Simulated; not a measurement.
# Zn2Ag2, r2SCAN: a self-consistent calculation at fixed positions

Program: an electronic-structure code (development build), plane waves with its own PAW datasets. The cell is a known structure type with other elements put in, then strained and with its atoms displaced. It was generated, and needn't be a real material.

## Input

Lengths are in Å, energies in eV and positions fractional. Keys for the starting density, mixing and convergence are left out.

```yaml
crystal:
  lattice:
    - [-0.00024, 3.139657, 3.142524]
    - [3.142823, -0.001344, 3.143629]
    - [3.142944, 3.140883, -0.001466]
  atoms:
    - { symbol: Zn, position: [0.971139, 0.02036, 0.002723] }
    - { symbol: Zn, position: [0.542863, 0.521544, 0.468984] }
    - { symbol: Ag, position: [0.255984, 0.296984, 0.255469] }
    - { symbol: Ag, position: [0.704964, 0.740513, 0.762138] }
kpoints:
  mp_grid: { grid: [5, 5, 5], shift: [0.0, 0.0, 0.0] }
magnetization:
  spin_polarized: false
scf:
  occupations: { method: methfessel_paxton, width: 0.0303 }
  lower_state_search: "off"
hamiltonian:
  pseudopotentials: { kind: paw }
  xc: r2scan
basis:
  ecutwfc: 500
```

## Result

- Free energy: -21859.0669 eV per cell, -5464.7667 eV per atom (its zero depends on the PAW datasets)
- Energy extrapolated to zero smearing: -21859.0670 eV per cell
- Valence electrons: 62
- k-points at the start of the run: 63
- Spin: not polarised

Electrons near each atom are the smooth valence density's integral over a sphere (radii in Å: Zn 1.40, Ag 1.40). The spheres may overlap, only waves up to 11 Å⁻¹ are summed, and the values aren't ionic charges.

| Atom | Electrons |
|---|---|
| Zn 1 | 11.35 |
| Zn 2 | 11.39 |
| Ag 3 | 18.25 |
| Ag 4 | 18.27 |

Long-wave Fourier components of the smooth valence density, as its integral over the cell times exp(-iG·r), in electrons:

| h k l | d, Å | Re | Im |
|---|---|---|---|
| 0 0 1 | 3.630 | 0.78 | -2.00 |
| 0 1 0 | 3.630 | -5.00 | 0.66 |
| 1 0 0 | 3.628 | -4.34 | 3.60 |
| 1 1 1 | 3.628 | 9.09 | 1.83 |
| 1 1 0 | 3.144 | -8.04 | -3.09 |
| 0 1 1 | 3.143 | -8.20 | 3.72 |
| 1 0 1 | 3.141 | -8.62 | -0.97 |
| 0 1 -1 | 2.223 | 32.1 | -4.18 |
| 1 0 -1 | 2.223 | 31.4 | 1.57 |
| 1 2 1 | 2.223 | 29.9 | -5.78 |
| 1 -1 0 | 2.222 | 31.9 | 5.71 |
| 1 1 2 | 2.222 | 31.9 | -1.89 |
| 2 1 1 | 2.221 | 29.7 | -0.47 |
| 1 1 -1 | 1.896 | -4.40 | 3.57 |

This state isn't known to be the ground state.
